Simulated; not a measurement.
# Co2RbO6Na7, PBE: a self-consistent calculation at fixed positions

Program: an electronic-structure code (development build), plane waves with its own PAW datasets. The cell is strained, with displaced atoms. It was generated, and needn't be a real material.

## Input

Lengths are in Å, energies in eV and positions fractional. Keys for the starting density, mixing and convergence are left out.

```yaml
crystal:
  lattice:
    - [0.000358, 4.320502, 0.002781]
    - [5.343395, -2.159808, 0.000768]
    - [0.187436, -0.006796, -10.558409]
  atoms:
    - { symbol: Co, position: [0.604494, 0.179348, 0.771386] }
    - { symbol: Co, position: [0.420797, 0.845636, 0.241457] }
    - { symbol: Rb, position: [0.00372, 0.977402, 0.008858] }
    - { symbol: O, position: [0.665218, 0.338262, 0.611274] }
    - { symbol: O, position: [0.320976, 0.647088, 0.401414] }
    - { symbol: O, position: [0.320859, 0.63268, 0.101423] }
    - { symbol: O, position: [0.690159, 0.384114, 0.885602] }
    - { symbol: Na, position: [0.32807, 0.564238, 0.901833] }
    - { symbol: Na, position: [0.703943, 0.475378, 0.122126] }
    - { symbol: Na, position: [0.473999, 0.987533, 0.499595] }
    - { symbol: Na, position: [0.842792, 0.703977, 0.722167] }
    - { symbol: Na, position: [0.121008, 0.274372, 0.289739] }
    - { symbol: O, position: [0.399094, 0.850889, 0.745261] }
    - { symbol: O, position: [0.543478, 0.129104, 0.268552] }
    - { symbol: Na, position: [0.246634, 0.488474, 0.60613] }
    - { symbol: Na, position: [0.750154, 0.543922, 0.402741] }
kpoints:
  mp_grid: { grid: [5, 4, 2], shift: [0.5, 0.0, 0.5] }
magnetization:
  spin_polarized: false
scf:
  occupations: { method: fermi_dirac }
  lower_state_search: "off"
hamiltonian:
  pseudopotentials: { kind: paw }
  xc: pbe
basis:
  ecutwfc: 420
```

## Result

- Free energy: -27329.8653 eV per cell, -1708.1166 eV per atom (its zero depends on the PAW datasets)
- Energy extrapolated to zero smearing: -27329.6004 eV per cell
- Valence electrons: 142
- k-points at the start of the run: 20
- Spin: not polarised

Electrons near each atom are the smooth valence density's integral over a sphere (radii in Å: Co 1.39, Rb 1.40, O 0.95, Na 1.40). The spheres may overlap, only waves up to 11 Å⁻¹ are summed, and the values aren't ionic charges.

| Atom | Electrons |
|---|---|
| Co 1 | 18.00 |
| Co 2 | 18.14 |
| Rb 3 | 7.49 |
| O 4 | 5.61 |
| O 5 | 5.63 |
| O 6 | 5.62 |
| O 7 | 5.73 |
| Na 8 | 8.60 |
| Na 9 | 8.46 |
| Na 10 | 8.53 |
| Na 11 | 8.50 |
| Na 12 | 8.47 |
| O 13 | 5.65 |
| O 14 | 5.86 |
| Na 15 | 8.51 |
| Na 16 | 8.52 |

Long-wave Fourier components of the smooth valence density, as its integral over the cell times exp(-iG·r), in electrons:

| h k l | d, Å | Re | Im |
|---|---|---|---|
| 0 0 1 | 10.559 | -2.57 | -0.27 |
| 0 1 0 | 5.343 | -11.7 | 4.34 |
| 0 0 2 | 5.279 | -28.1 | 2.98 |
| 0 1 1 | 4.801 | 11.8 | -2.70 |
| 0 1 -1 | 4.734 | -12.3 | 4.68 |
| 1 0 0 | 4.006 | -39.6 | 0.27 |
| 1 -1 0 | 4.005 | -32.1 | -1.82 |
| 0 1 2 | 3.788 | -10.2 | 5.51 |
| 1 -1 -1 | 3.754 | -4.16 | 1.28 |
| 1 0 1 | 3.752 | -10.2 | 1.55 |
| 1 0 -1 | 3.739 | 20.8 | 1.86 |
| 1 -1 1 | 3.735 | 22.5 | -1.78 |
| 0 1 -2 | 3.723 | -18.5 | 2.29 |
| 0 0 3 | 3.519 | -1.44 | -1.17 |

This state isn't known to be the ground state.
